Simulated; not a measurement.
# Nb4Hf6Ga6, a composed functional: a self-consistent calculation at fixed positions

Program: an electronic-structure code (development build), plane waves with its own PAW datasets. The cell is strained, with displaced atoms. It was generated, and needn't be a real material.

## Input

Lengths are in Å, energies in eV and positions fractional. Keys for the starting density, mixing and convergence are left out.

```yaml
crystal:
  lattice:
    - [3.693173, 6.823417, -0.027905]
    - [-3.82871, 6.90167, -0.116148]
    - [0.061005, -0.057497, 5.28825]
  atoms:
    - { symbol: Nb, position: [0.316859, 0.317209, 0.962106] }
    - { symbol: Nb, position: [0.680585, 0.680054, 0.493321] }
    - { symbol: Nb, position: [0.649892, 0.689352, 0.988664] }
    - { symbol: Nb, position: [0.346365, 0.32866, 0.48165] }
    - { symbol: Hf, position: [0.23484, 0.757897, 0.241169] }
    - { symbol: Hf, position: [0.259138, 0.97673, 0.749383] }
    - { symbol: Hf, position: [0.00754, 0.227841, 0.238332] }
    - { symbol: Hf, position: [0.772929, 0.260233, 0.762077] }
    - { symbol: Hf, position: [0.769356, 0.98421, 0.275888] }
    - { symbol: Hf, position: [0.998048, 0.757104, 0.760594] }
    - { symbol: Ga, position: [0.607307, 0.351336, 0.231245] }
    - { symbol: Ga, position: [0.612136, 0.975471, 0.725017] }
    - { symbol: Ga, position: [0.003826, 0.59973, 0.229387] }
    - { symbol: Ga, position: [0.379041, 0.613752, 0.790881] }
    - { symbol: Ga, position: [0.36988, 0.000181, 0.220585] }
    - { symbol: Ga, position: [0.007014, 0.383095, 0.728522] }
kpoints:
  mp_grid: { grid: [3, 3, 4], shift: [0.5, 0.5, 0.5] }
magnetization:
  spin_polarized: false
scf:
  occupations: { method: fermi_dirac, width: 0.0987 }
  lower_state_search: "off"
hamiltonian:
  pseudopotentials: { kind: paw }
  xc: { exchange: rpbe, correlation: lyp }
basis:
  ecutwfc: 420
```

## Result

- Free energy: -135291.5600 eV per cell, -8455.7225 eV per atom (its zero depends on the PAW datasets)
- Energy extrapolated to zero smearing: -135291.4036 eV per cell
- Valence electrons: 286
- k-points at the start of the run: 18
- Spin: not polarised

Electrons near each atom are the smooth valence density's integral over a sphere (radii in Å: Nb 1.40, Hf 1.40, Ga 1.40). The spheres may overlap, only waves up to 11 Å⁻¹ are summed, and the values aren't ionic charges.

| Atom | Electrons |
|---|---|
| Nb 1 | 11.66 |
| Nb 2 | 11.67 |
| Nb 3 | 11.68 |
| Nb 4 | 11.58 |
| Hf 5 | 24.16 |
| Hf 6 | 24.23 |
| Hf 7 | 24.16 |
| Hf 8 | 24.07 |
| Hf 9 | 24.23 |
| Hf 10 | 24.18 |
| Ga 11 | 12.61 |
| Ga 12 | 12.84 |
| Ga 13 | 12.69 |
| Ga 14 | 12.71 |
| Ga 15 | 12.86 |
| Ga 16 | 12.76 |

Long-wave Fourier components of the smooth valence density, as its integral over the cell times exp(-iG·r), in electrons:

| h k l | d, Å | Re | Im |
|---|---|---|---|
| 1 1 0 | 6.860 | 12.9 | -2.63 |
| 0 1 0 | 6.650 | 21.1 | 5.55 |
| 1 0 0 | 6.539 | 20.7 | -3.90 |
| 0 0 1 | 5.286 | 6.64 | 1.58 |
| 1 1 -1 | 4.231 | -0.90 | -3.19 |
| 0 1 -1 | 4.201 | -0.88 | 7.00 |
| 1 1 1 | 4.146 | 12.9 | -8.82 |
| 1 0 1 | 4.131 | -1.05 | -11.2 |
| 1 0 -1 | 4.091 | 0.68 | -4.74 |
| 0 1 1 | 4.078 | -8.21 | -3.99 |
| 1 2 0 | 3.942 | -32.0 | -9.72 |
| 2 1 0 | 3.873 | -25.4 | -1.55 |
| 1 -1 0 | 3.760 | -29.3 | 1.09 |
| 2 2 0 | 3.430 | -22.7 | -3.01 |

This state isn't known to be the ground state.
